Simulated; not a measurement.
# Ca2Cu2F7, a composed functional: a self-consistent calculation at fixed positions

Program: an electronic-structure code (development build), plane waves with its own PAW datasets. The cell is a crystal's, with a point defect. It was generated, and needn't be a real material.

## Input

Lengths are in Å, energies in eV and positions fractional. Keys for the starting density, mixing and convergence are left out.

```yaml
crystal:
  lattice:
    - [0.050143, 5.355275, -0.014384]
    - [5.201251, 0.050143, -0.085699]
    - [2.707937, 2.716513, -5.300704]
  atoms:
    - { symbol: Ca, position: [0.278989, 0.303548, 0.476679] }
    - { symbol: Ca, position: [0.758507, 0.774585, 0.466455] }
    - { symbol: Cu, position: [0.465968, 0.03308, 0.961702] }
    - { symbol: Cu, position: [0.002072, 0.495713, 0.005406] }
    - { symbol: F, position: [0.807663, 0.313566, 0.748992] }
    - { symbol: F, position: [0.291111, 0.483618, 0.731158] }
    - { symbol: F, position: [0.451168, 0.938874, 0.735477] }
    - { symbol: F, position: [0.950526, 0.815747, 0.767778] }
    - { symbol: F, position: [0.181546, 0.672525, 0.271787] }
    - { symbol: F, position: [0.015513, 0.193552, 0.288163] }
    - { symbol: F, position: [0.520035, 0.060832, 0.253116] }
kpoints:
  mp_grid: { grid: [4, 4, 4], shift: [0.5, 0.0, 0.0] }
magnetization:
  spin_polarized: false
scf:
  occupations: { method: fermi_dirac, width: 0.0157 }
  lower_state_search: "off"
hamiltonian:
  pseudopotentials: { kind: paw }
  xc:
    exchange: { pbe: { weight: 1.0, kappa: 1.031, mu: 0.2093 } }
    correlation: { pbe: { weight: 1.0, beta: 0.0494 } }
basis:
  ecutwfc: 420
```

## Result

- Free energy: -22566.3686 eV per cell, -2051.4881 eV per atom (its zero depends on the PAW datasets)
- Energy extrapolated to zero smearing: -22566.3606 eV per cell
- Valence electrons: 107
- k-points at the start of the run: 32
- Spin: not polarised

Electrons near each atom are the smooth valence density's integral over a sphere (radii in Å: Ca 1.40, Cu 1.40, F 0.96). The spheres may overlap, only waves up to 11 Å⁻¹ are summed, and the values aren't ionic charges.

| Atom | Electrons |
|---|---|
| Ca 1 | 8.65 |
| Ca 2 | 8.56 |
| Cu 3 | 18.96 |
| Cu 4 | 19.13 |
| F 5 | 6.72 |
| F 6 | 6.77 |
| F 7 | 6.78 |
| F 8 | 6.72 |
| F 9 | 6.77 |
| F 10 | 6.75 |
| F 11 | 6.71 |

Long-wave Fourier components of the smooth valence density, as its integral over the cell times exp(-iG·r), in electrons:

| h k l | d, Å | Re | Im |
|---|---|---|---|
| 0 0 1 | 5.248 | 15.0 | 7.54 |
| 1 0 1 | 4.779 | -2.74 | -7.80 |
| 1 0 0 | 4.761 | 2.85 | -9.52 |
| 0 1 1 | 4.719 | -2.32 | -3.75 |
| 0 1 0 | 4.600 | 3.20 | -4.60 |
| 1 1 1 | 3.766 | -20.5 | -3.44 |
| 1 -1 0 | 3.695 | -32.2 | 1.50 |
| 1 1 2 | 3.099 | -39.3 | -9.67 |
| 1 -1 -1 | 3.050 | -41.8 | -7.51 |
| 1 1 0 | 3.022 | -38.5 | 9.11 |
| 1 -1 1 | 2.994 | -33.1 | -10.4 |
| 0 1 2 | 2.947 | -6.08 | 6.33 |
| 1 0 2 | 2.936 | -0.44 | -0.79 |
| 1 0 -1 | 2.923 | 4.73 | 4.04 |

This state isn't known to be the ground state.
